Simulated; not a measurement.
# BaIn, PBE: a self-consistent calculation at fixed positions

Program: an electronic-structure code (development build), plane waves with its own PAW datasets. The cell is a known structure type with other elements put in, at an estimated volume. It was generated, and needn't be a real material.

## Input

Lengths are in Å, energies in eV and positions fractional. Keys for the starting density, mixing and convergence are left out.

```yaml
crystal:
  lattice:
    - [1.929905, 3.342687, 0.0]
    - [-1.929905, 3.342687, 0.0]
    - [0.0, -2.228458, 4.701716]
  atoms:
    - { symbol: Ba, position: [0.0, 0.0, 0.0] }
    - { symbol: In, position: [0.5, 0.5, 0.5] }
kpoints:
  mp_grid: { grid: [6, 6, 4], shift: [0.5, 0.5, 0.0] }
magnetization:
  spin_polarized: false
scf:
  occupations: { method: fermi_dirac, width: 0.0171 }
  lower_state_search: "off"
hamiltonian:
  pseudopotentials: { kind: paw }
  xc: pbe
basis:
  ecutwfc: 420
```

## Result

- Free energy: -11546.9533 eV per cell, -5773.4766 eV per atom (its zero depends on the PAW datasets)
- Energy extrapolated to zero smearing: -11546.9522 eV per cell
- Valence electrons: 23
- k-points at the start of the run: 45
- Spin: not polarised

Electrons near each atom are the smooth valence density's integral over a sphere (radii in Å: Ba 1.40, In 1.40). The spheres may overlap, only waves up to 11 Å⁻¹ are summed, and the values aren't ionic charges.

| Atom | Electrons |
|---|---|
| Ba 1 | 7.52 |
| In 2 | 11.55 |

Long-wave Fourier components of the smooth valence density, as its integral over the cell times exp(-iG·r), in electrons:

| h k l | d, Å | Re | Im |
|---|---|---|---|
| 0 0 1 | 4.702 | -4.02 | 0.00 |
| 0 1 0 | 3.253 | -4.18 | 0.00 |
| 1 0 0 | 3.253 | -4.18 | 0.00 |
| 1 1 -1 | 3.253 | -4.19 | 0.00 |
| 0 1 -1 | 3.021 | 11.0 | 0.00 |
| 1 0 -1 | 3.021 | 11.0 | 0.00 |
| 1 1 0 | 3.021 | 11.0 | 0.00 |
| 0 1 1 | 2.426 | 8.10 | 0.00 |
| 1 0 1 | 2.426 | 8.10 | 0.00 |
| 1 1 -2 | 2.426 | 8.09 | 0.00 |
| 0 0 2 | 2.351 | 7.62 | 0.00 |
| 1 1 1 | 2.156 | -3.74 | 0.00 |
| 0 1 -2 | 2.156 | -3.73 | 0.00 |
| 1 0 -2 | 2.156 | -3.73 | 0.00 |

This state isn't known to be the ground state.
